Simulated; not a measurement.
# Mn2F6Tl2, LDA +U: a self-consistent calculation at fixed positions

Program: an electronic-structure code (development build), plane waves with its own PAW datasets. The cell is a known structure type with other elements put in, at an estimated volume. It was generated, and needn't be a real material.

## Input

Lengths are in Å, energies in eV and positions fractional. Keys for the starting density, mixing and convergence are left out.

```yaml
crystal:
  lattice:
    - [4.2334003, 0.0, 0.0]
    - [0.0, 4.2334003, 0.0]
    - [0.0, 0.0, 8.4668006]
  atoms:
    - { symbol: Mn, position: [0.0, 0.0, 0.0], spin: 5.0 }
    - { symbol: Mn, position: [0.0, 0.0, 0.5], spin: -5.0 }
    - { symbol: F, position: [0.5, 0.0, 0.0] }
    - { symbol: F, position: [0.5, 0.0, 0.5] }
    - { symbol: F, position: [0.0, 0.5, 0.0] }
    - { symbol: F, position: [0.0, 0.5, 0.5] }
    - { symbol: F, position: [0.0, 0.0, 0.25] }
    - { symbol: F, position: [0.0, 0.0, 0.75] }
    - { symbol: Tl, position: [0.5, 0.5, 0.25] }
    - { symbol: Tl, position: [0.5, 0.5, 0.75] }
kpoints:
  mp_grid: { grid: [4, 4, 2], shift: [0.0, 0.0, 0.5] }
magnetization:
  spin_polarized: true
scf:
  occupations: { method: gaussian, width: 0.0343 }
hamiltonian:
  pseudopotentials: { kind: paw }
  xc: lda
  hubbard:
    projectors: all-electron-ortho-atomic
    sites: [{ species: Mn, l: d, u_eff: 6.52 }]
basis:
  ecutwfc: 420
```

## Result

- Free energy: -34739.3576 eV per cell, -3473.9358 eV per atom (its zero depends on the PAW datasets)
- Energy extrapolated to zero smearing: -34739.3576 eV per cell
- Valence electrons: 98
- k-points at the start of the run: 6
- Spin: collinear
- Total spin moment of the cell: about 0.0 μB

Electrons near each atom are the smooth valence density's integral over a sphere (radii in Å: Mn 1.40, F 0.96, Tl 1.40). The spheres may overlap, only waves up to 11 Å⁻¹ are summed, and the values aren't ionic charges. The spin moments are the program's own, from other spheres that don't overlap.

| Atom | Electrons | Spin moment, μB |
|---|---|---|
| Mn 1 | 14.12 | 4.24 |
| Mn 2 | 14.12 | -4.24 |
| F 3 | 6.68 | 0.04 |
| F 4 | 6.68 | -0.04 |
| F 5 | 6.68 | 0.04 |
| F 6 | 6.68 | -0.04 |
| F 7 | 6.68 | 0.00 |
| F 8 | 6.68 | 0.00 |
| Tl 9 | 11.09 | 0.00 |
| Tl 10 | 11.09 | 0.00 |

Long-wave Fourier components of the smooth valence density, as its integral over the cell times exp(-iG·r), in electrons:

| h k l | d, Å | Re | Im |
|---|---|---|---|
| 0 0 2 | 4.233 | 18.3 | 0.00 |
| 0 1 0 | 4.233 | 18.3 | 0.00 |
| 1 0 0 | 4.233 | 18.3 | 0.00 |
| 0 1 2 | 2.994 | 23.3 | 0.00 |
| 0 1 -2 | 2.994 | 23.3 | 0.00 |
| 1 0 2 | 2.994 | 23.3 | 0.00 |
| 1 0 -2 | 2.994 | 23.3 | 0.00 |
| 1 1 0 | 2.994 | 23.4 | 0.00 |
| 1 -1 0 | 2.994 | 23.4 | 0.00 |
| 1 1 2 | 2.444 | -21.5 | 0.00 |
| 1 1 -2 | 2.444 | -21.5 | 0.00 |
| 1 -1 2 | 2.444 | -21.5 | 0.00 |
| 1 -1 -2 | 2.444 | -21.5 | 0.00 |
| 0 0 4 | 2.117 | 49.9 | 0.00 |

This state isn't known to be the ground state.
